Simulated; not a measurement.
# F6Rb2KCr, a composed functional: a self-consistent calculation at fixed positions

Program: an electronic-structure code (development build), plane waves with its own PAW datasets. The cell is strained, with displaced atoms. It was generated, and needn't be a real material.

## Input

Lengths are in Å, energies in eV and positions fractional. Keys for the starting density, mixing and convergence are left out.

```yaml
crystal:
  lattice:
    - [0.084659, 4.359744, 4.428526]
    - [4.355936, 0.047679, 4.465506]
    - [4.393424, 4.434212, 0.010191]
  atoms:
    - { symbol: F, position: [0.777352, 0.250349, 0.19747] }
    - { symbol: F, position: [0.20271, 0.806216, 0.208137] }
    - { symbol: F, position: [0.240656, 0.726422, 0.822002] }
    - { symbol: F, position: [0.783918, 0.18761, 0.792925] }
    - { symbol: F, position: [0.221517, 0.202984, 0.789554] }
    - { symbol: F, position: [0.746071, 0.791586, 0.208913] }
    - { symbol: Rb, position: [0.256811, 0.254655, 0.228546] }
    - { symbol: Rb, position: [0.732092, 0.729727, 0.768624] }
    - { symbol: K, position: [0.474967, 0.501691, 0.511343] }
    - { symbol: Cr, position: [0.989207, 0.038074, 0.999496] }
kpoints:
  mp_grid: { grid: [4, 4, 4], shift: [0.0, 0.5, 0.0] }
magnetization:
  spin_polarized: false
scf:
  occupations: { method: gaussian, width: 0.0727 }
  lower_state_search: "off"
hamiltonian:
  pseudopotentials: { kind: paw }
  xc: { exchange: { b88: 0.24, slater: 0.76 }, correlation: pbe }
basis:
  ecutwfc: 420
```

## Result

- Free energy: -15891.1795 eV per cell, -1589.1180 eV per atom (its zero depends on the PAW datasets)
- Energy extrapolated to zero smearing: -15891.1256 eV per cell
- Valence electrons: 83
- k-points at the start of the run: 32
- Spin: not polarised

Electrons near each atom are the smooth valence density's integral over a sphere (radii in Å: F 0.96, Rb 1.40, K 1.40, Cr 1.40). The spheres may overlap, only waves up to 11 Å⁻¹ are summed, and the values aren't ionic charges.

| Atom | Electrons |
|---|---|
| F 1 | 6.72 |
| F 2 | 6.70 |
| F 3 | 6.65 |
| F 4 | 6.69 |
| F 5 | 6.73 |
| F 6 | 6.63 |
| Rb 7 | 7.44 |
| Rb 8 | 7.43 |
| K 9 | 7.96 |
| Cr 10 | 14.85 |

Long-wave Fourier components of the smooth valence density, as its integral over the cell times exp(-iG·r), in electrons:

| h k l | d, Å | Re | Im |
|---|---|---|---|
| 1 1 1 | 5.115 | 10.7 | -2.11 |
| 0 0 1 | 5.099 | 18.0 | 0.23 |
| 0 1 0 | 5.039 | 10.6 | -2.47 |
| 1 0 0 | 4.983 | 9.43 | -0.18 |
| 1 1 0 | 4.442 | 18.9 | -2.36 |
| 1 0 1 | 4.372 | 19.3 | 0.29 |
| 0 1 1 | 4.331 | 18.6 | -3.48 |
| 0 1 -1 | 3.126 | 14.2 | -0.56 |
| 1 1 2 | 3.121 | 14.7 | 1.22 |
| 1 2 1 | 3.118 | 11.9 | -3.12 |
| 2 1 1 | 3.106 | 13.2 | -3.28 |
| 1 0 -1 | 3.084 | 13.7 | 1.43 |
| 1 -1 0 | 3.034 | 13.3 | 5.71 |
| 2 2 1 | 2.679 | -1.58 | -5.19 |

This state isn't known to be the ground state.
